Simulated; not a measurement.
# Cu6N14Pr2Ba4, r2SCAN: a self-consistent calculation at fixed positions

Program: an electronic-structure code (development build), plane waves with its own PAW datasets. The cell is a slab in vacuum. It was generated, and needn't be a real material.

## Input

Lengths are in Å, energies in eV and positions fractional. Keys for the starting density, mixing and convergence are left out.

```yaml
crystal:
  lattice:
    - [12.431723, 0.0, 0.0]
    - [0.019774, -3.971299, 0.0]
    - [0.0, 0.0, 23.512852]
  atoms:
    - { symbol: Cu, position: [0.961137, 0.001752, 0.42270209], spin: -1.0 }
    - { symbol: Cu, position: [0.858051, 0.938115, 0.59039474], spin: 1.0 }
    - { symbol: "N", position: [0.939894, 0.48418, 0.41417551] }
    - { symbol: "N", position: [0.842284, 0.450675, 0.5811808] }
    - { symbol: "N", position: [0.349978, 0.028837, 0.40206679] }
    - { symbol: "N", position: [0.25509, 0.017415, 0.55760202] }
    - { symbol: "N", position: [0.563578, 0.999051, 0.44396058] }
    - { symbol: "N", position: [0.448022, 0.983594, 0.60351322] }
    - { symbol: "N", position: [0.27423, 0.453268, 0.47012099] }
    - { symbol: "N", position: [0.176015, 0.516988, 0.63736442] }
    - { symbol: "N", position: [0.614267, 0.543788, 0.36150442] }
    - { symbol: "N", position: [0.527235, 0.494667, 0.51760329] }
    - { symbol: Pr, position: [0.460508, 0.451965, 0.42181835], spin: 2.0 }
    - { symbol: Pr, position: [0.354006, 0.486738, 0.58121482], spin: 2.0 }
    - { symbol: Ba, position: [0.162959, 0.486519, 0.38025085] }
    - { symbol: Ba, position: [0.069182, 0.484146, 0.52946923] }
    - { symbol: Ba, position: [0.745826, 0.543053, 0.47267557] }
    - { symbol: Ba, position: [0.631374, 0.490459, 0.63849558] }
    - { symbol: Cu, position: [0.271232, 0.978457, 0.48451753], spin: -1.0 }
    - { symbol: Cu, position: [0.170513, 0.974028, 0.6295824], spin: -1.0 }
    - { symbol: Cu, position: [0.630773, 0.975283, 0.36952381], spin: -1.0 }
    - { symbol: Cu, position: [0.527951, 0.979246, 0.51502011], spin: -1.0 }
    - { symbol: "N", position: [0.093865, 0.979502, 0.4548871] }
    - { symbol: "N", position: [0.002616, 0.962987, 0.60383563] }
    - { symbol: "N", position: [0.794516, 0.990416, 0.38953979] }
    - { symbol: "N", position: [0.70888, 0.027971, 0.54848781] }
kpoints:
  mp_grid: { grid: [2, 5, 1], shift: [0.0, 0.0, 0.0] }
magnetization:
  spin_polarized: true
scf:
  occupations: { method: fermi_dirac }
hamiltonian:
  pseudopotentials: { kind: paw }
  xc: r2scan
efield:
  axis: 3
  dipole_correction: true
  amplitude: -0.004
basis:
  ecutwfc: 500
```

## Result

- Free energy: -82916.2605 eV per cell, -3189.0869 eV per atom (its zero depends on the PAW datasets)
- Energy extrapolated to zero smearing: -82916.0696 eV per cell
- Valence electrons: 250
- k-points at the start of the run: 6
- Spin: collinear

Electrons near each atom are the smooth valence density's integral over a sphere (radii in Å: Cu 1.40, N 1.02, Pr 1.40, Ba 1.40). The spheres may overlap, only waves up to 11 Å⁻¹ are summed, and the values aren't ionic charges. The spin moments are the program's own, from other spheres that don't overlap.

| Atom | Electrons | Spin moment, μB |
|---|---|---|
| Cu 1 | 19.08 | 0.01 |
| Cu 2 | 19.08 | -0.11 |
| N 3 | 4.55 | 0.56 |
| N 4 | 4.54 | 0.47 |
| N 5 | 4.62 | -0.66 |
| N 6 | 4.92 | -0.41 |
| N 7 | 4.95 | -0.43 |
| N 8 | 4.64 | -0.48 |
| N 9 | 4.72 | -0.34 |
| N 10 | 4.61 | -0.90 |
| N 11 | 4.70 | -0.82 |
| N 12 | 4.73 | -0.39 |
| Pr 13 | 10.63 | 1.32 |
| Pr 14 | 10.54 | 1.44 |
| Ba 15 | 7.42 | 0.00 |
| Ba 16 | 7.45 | -0.03 |
| Ba 17 | 7.42 | -0.04 |
| Ba 18 | 7.34 | 0.00 |
| Cu 19 | 19.37 | -0.08 |
| Cu 20 | 18.94 | -0.47 |
| Cu 21 | 19.22 | -0.50 |
| Cu 22 | 19.35 | -0.13 |
| N 23 | 4.76 | 0.06 |
| N 24 | 4.55 | -1.01 |
| N 25 | 4.37 | -1.44 |
| N 26 | 4.50 | -0.60 |

Long-wave Fourier components of the smooth valence density, as its integral over the cell times exp(-iG·r), in electrons:

| h k l | d, Å | Re | Im |
|---|---|---|---|
| 0 0 1 | 23.513 | -211 | 1.93 |
| 1 0 0 | 12.432 | -10.3 | -8.62 |
| 0 0 2 | 11.756 | 115 | -1.25 |
| 1 0 1 | 10.990 | 24.9 | 21.3 |
| 1 0 -1 | 10.990 | -5.38 | -2.51 |
| 1 0 2 | 8.542 | -28.4 | -26.2 |
| 1 0 -2 | 8.542 | 8.67 | 3.48 |
| 0 0 3 | 7.838 | -13.8 | -2.29 |
| 1 0 3 | 6.630 | 20.0 | 19.5 |
| 1 0 -3 | 6.630 | 6.96 | 7.97 |
| 2 0 0 | 6.216 | -0.86 | -14.4 |
| 2 0 1 | 6.009 | -8.79 | -8.63 |
| 2 0 -1 | 6.009 | 4.97 | 18.3 |
| 0 0 4 | 5.878 | -48.2 | 6.59 |

This state isn't known to be the ground state. An open f shell has many self-consistent states, and a run often ends in a higher one.
